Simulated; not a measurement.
# Sb16B20, r2SCAN: a self-consistent calculation at fixed positions

Program: an electronic-structure code (development build), plane waves with its own PAW datasets. The cell is a slab in vacuum. It was generated, and needn't be a real material.

## Input

Lengths are in Å, energies in eV and positions fractional. Keys for the starting density, mixing and convergence are left out.

```yaml
crystal:
  lattice:
    - [6.981657, 0.0, 0.0]
    - [-0.198253, -6.917866, 0.0]
    - [0.0, 0.0, 28.72453069]
  atoms:
    - { symbol: Sb, position: [0.239586, 0.841898, 0.3650658] }
    - { symbol: Sb, position: [0.152683, 0.971006, 0.47624795] }
    - { symbol: Sb, position: [0.035906, 0.038382, 0.58608204] }
    - { symbol: Sb, position: [0.914901, 0.168377, 0.69591613] }
    - { symbol: Sb, position: [0.714562, 0.702521, 0.33999081] }
    - { symbol: Sb, position: [0.610078, 0.823889, 0.45615507] }
    - { symbol: Sb, position: [0.501961, 0.915837, 0.56409196] }
    - { symbol: Sb, position: [0.362866, 0.004949, 0.67153478] }
    - { symbol: Sb, position: [0.645997, 0.242793, 0.30744335] }
    - { symbol: Sb, position: [0.514833, 0.352319, 0.41444576] }
    - { symbol: Sb, position: [0.427376, 0.421999, 0.51975467] }
    - { symbol: Sb, position: [0.307135, 0.544142, 0.6266573] }
    - { symbol: Sb, position: [0.163427, 0.390369, 0.33724928] }
    - { symbol: Sb, position: [0.059558, 0.45907, 0.43213843] }
    - { symbol: Sb, position: [0.94659, 0.565445, 0.55027281] }
    - { symbol: Sb, position: [0.826104, 0.679082, 0.65411599] }
    - { symbol: B, position: [0.604594, 0.020176, 0.38096588] }
    - { symbol: B, position: [0.481416, 0.116512, 0.49144613] }
    - { symbol: B, position: [0.367336, 0.211675, 0.59273425] }
    - { symbol: B, position: [0.265973, 0.309196, 0.70408568] }
    - { symbol: B, position: [0.839159, 0.393342, 0.37205451] }
    - { symbol: B, position: [0.726053, 0.469583, 0.47969276] }
    - { symbol: B, position: [0.615255, 0.569053, 0.58717824] }
    - { symbol: B, position: [0.486991, 0.669991, 0.69666] }
    - { symbol: B, position: [0.280529, 0.074667, 0.29591432] }
    - { symbol: B, position: [0.192471, 0.160351, 0.408887] }
    - { symbol: B, position: [0.078951, 0.265289, 0.51396607] }
    - { symbol: B, position: [0.974635, 0.367428, 0.61915936] }
    - { symbol: B, position: [0.04491, 0.710506, 0.29871435] }
    - { symbol: B, position: [0.951835, 0.798388, 0.40784447] }
    - { symbol: B, position: [0.833679, 0.928128, 0.51689064] }
    - { symbol: B, position: [0.70885, 0.989212, 0.62432658] }
    - { symbol: B, position: [0.927789, 0.05171, 0.33824639] }
    - { symbol: B, position: [0.8212, 0.139614, 0.44386908] }
    - { symbol: B, position: [0.698065, 0.246532, 0.55148531] }
    - { symbol: B, position: [0.628696, 0.347562, 0.66414695] }
kpoints:
  mp_grid: { grid: [3, 3, 1], shift: [0.5, 0.0, 0.0] }
magnetization:
  spin_polarized: false
scf:
  occupations: { method: fermi_dirac }
  lower_state_search: "off"
hamiltonian:
  pseudopotentials: { kind: paw }
  xc: r2scan
efield:
  axis: 3
  dipole_correction: true
basis:
  ecutwfc: 500
```

## Result

- Free energy: -107054.2948 eV per cell, -2973.7304 eV per atom (its zero depends on the PAW datasets)
- Energy extrapolated to zero smearing: -107053.9915 eV per cell
- Valence electrons: 300
- k-points at the start of the run: 5
- Spin: not polarised

Electrons near each atom are the smooth valence density's integral over a sphere (radii in Å: Sb 1.40, B 1.15). The spheres may overlap, only waves up to 11 Å⁻¹ are summed, and the values aren't ionic charges.

| Atom | Electrons |
|---|---|
| Sb 1 | 13.11 |
| Sb 2 | 13.18 |
| Sb 3 | 13.07 |
| Sb 4 | 12.92 |
| Sb 5 | 13.00 |
| Sb 6 | 13.07 |
| Sb 7 | 13.18 |
| Sb 8 | 12.99 |
| Sb 9 | 12.95 |
| Sb 10 | 13.07 |
| Sb 11 | 13.24 |
| Sb 12 | 13.08 |
| Sb 13 | 13.06 |
| Sb 14 | 13.17 |
| Sb 15 | 13.06 |
| Sb 16 | 13.04 |
| B 17 | 2.30 |
| B 18 | 2.53 |
| B 19 | 2.40 |
| B 20 | 2.16 |
| B 21 | 2.53 |
| B 22 | 2.40 |
| B 23 | 2.44 |
| B 24 | 2.15 |
| B 25 | 2.09 |
| B 26 | 2.51 |
| B 27 | 2.39 |
| B 28 | 2.39 |
| B 29 | 2.16 |
| B 30 | 2.36 |
| B 31 | 2.37 |
| B 32 | 2.44 |
| B 33 | 2.16 |
| B 34 | 2.19 |
| B 35 | 2.26 |
| B 36 | 2.14 |

Long-wave Fourier components of the smooth valence density, as the integral over the cell of the density times exp(-iG·r), in electrons:

| h k l | d, Å | Re | Im |
|---|---|---|---|
| 0 0 1 | 28.724 | -215 | -0.54 |
| 0 0 2 | 14.362 | 44.0 | 0.90 |
| 0 0 3 | 9.575 | 60.2 | 0.12 |
| 0 0 4 | 7.181 | -43.2 | -2.77 |
| 1 0 0 | 6.979 | -0.70 | -5.70 |
| 0 1 0 | 6.918 | -1.04 | -5.92 |
| 1 0 1 | 6.782 | 4.30 | 13.1 |
| 1 0 -1 | 6.782 | 0.38 | 2.62 |
| 0 1 1 | 6.726 | -0.51 | 11.0 |
| 0 1 -1 | 6.726 | 6.41 | -14.7 |
| 1 0 2 | 6.277 | -5.33 | -12.7 |
| 1 0 -2 | 6.277 | -5.08 | -6.06 |
| 0 1 2 | 6.233 | 2.16 | -1.35 |
| 0 1 -2 | 6.233 | -9.95 | 23.2 |

This state isn't known to be the ground state.
